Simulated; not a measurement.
# Ho2Fe4, r2SCAN: a self-consistent calculation at fixed positions

Program: an electronic-structure code (development build), plane waves with its own PAW datasets. The cell matches entry 2002984 of the Crystallography Open Database, at 1.024 times its volume per atom.

## Input

Lengths are in Å, energies in eV and positions fractional. Keys for the starting density, mixing and convergence are left out.

```yaml
crystal:
  lattice:
    - [0.0, 3.68329724, 3.68329724]
    - [3.68329724, 0.0, 3.68329724]
    - [3.68329724, 3.68329724, 0.0]
  atoms:
    - { symbol: Ho, position: [0.125, 0.125, 0.125], spin: 4.0 }
    - { symbol: Ho, position: [0.875, 0.875, 0.875], spin: -4.0 }
    - { symbol: Fe, position: [0.5, 0.5, 0.5], spin: 4.0 }
    - { symbol: Fe, position: [0.0, 0.5, 0.5], spin: -4.0 }
    - { symbol: Fe, position: [0.5, 0.5, 0.0], spin: 4.0 }
    - { symbol: Fe, position: [0.5, 0.0, 0.5], spin: -4.0 }
kpoints:
  mp_grid: { grid: [4, 4, 4], shift: [0.0, 0.0, 0.0] }
magnetization:
  spin_polarized: true
scf:
  occupations: { method: methfessel_paxton, width: 0.0219 }
hamiltonian:
  pseudopotentials: { kind: paw }
  xc: r2scan
basis:
  ecutwfc: 500
```

## Result

- Free energy: -40607.6718 eV per cell, -6767.9453 eV per atom (its zero depends on the PAW datasets)
- Energy extrapolated to zero smearing: -40607.6718 eV per cell
- Valence electrons: 106
- k-points at the start of the run: 36 (the crystal's symmetry wasn't imposed)
- Spin: collinear
- Total spin moment of the cell: about 0.5 μB

Electrons near each atom are the smooth valence density's integral over a sphere (radii in Å: Ho 1.40, Fe 1.40). The spheres may overlap, only waves up to 11 Å⁻¹ are summed, and the values aren't ionic charges. The spin moments are the program's own, from other spheres that don't overlap.

| Atom | Electrons | Spin moment, μB |
|---|---|---|
| Ho 1 | 18.94 | 4.58 |
| Ho 2 | 18.94 | 4.58 |
| Fe 3 | 15.63 | -2.63 |
| Fe 4 | 15.63 | -2.62 |
| Fe 5 | 15.63 | -2.63 |
| Fe 6 | 15.63 | -2.62 |

Long-wave Fourier components of the smooth valence density, as its integral over the cell times exp(-iG·r), in electrons:

| h k l | d, Å | Re | Im |
|---|---|---|---|
| 0 1 0 | 4.253 | -3.69 | 0.00 |
| 1 0 0 | 4.253 | -3.69 | 0.00 |
| 0 0 1 | 4.253 | -3.69 | 0.00 |
| 1 1 1 | 4.253 | 3.69 | 0.00 |
| 0 1 -1 | 2.604 | 24.1 | 0.00 |
| 1 0 -1 | 2.604 | 24.1 | 0.00 |
| 1 2 1 | 2.604 | -24.1 | 0.00 |
| 1 -1 0 | 2.604 | 24.1 | 0.00 |
| 2 1 1 | 2.604 | -24.1 | 0.00 |
| 1 1 2 | 2.604 | -24.1 | 0.00 |
| 1 2 0 | 2.221 | -33.1 | 0.00 |
| 1 -1 1 | 2.221 | 33.1 | 0.00 |
| 1 -1 -1 | 2.221 | 33.1 | 0.00 |
| 2 1 0 | 2.221 | -33.1 | 0.00 |

This state isn't known to be the ground state. An open f shell has many self-consistent states, and a run often ends in a higher one.
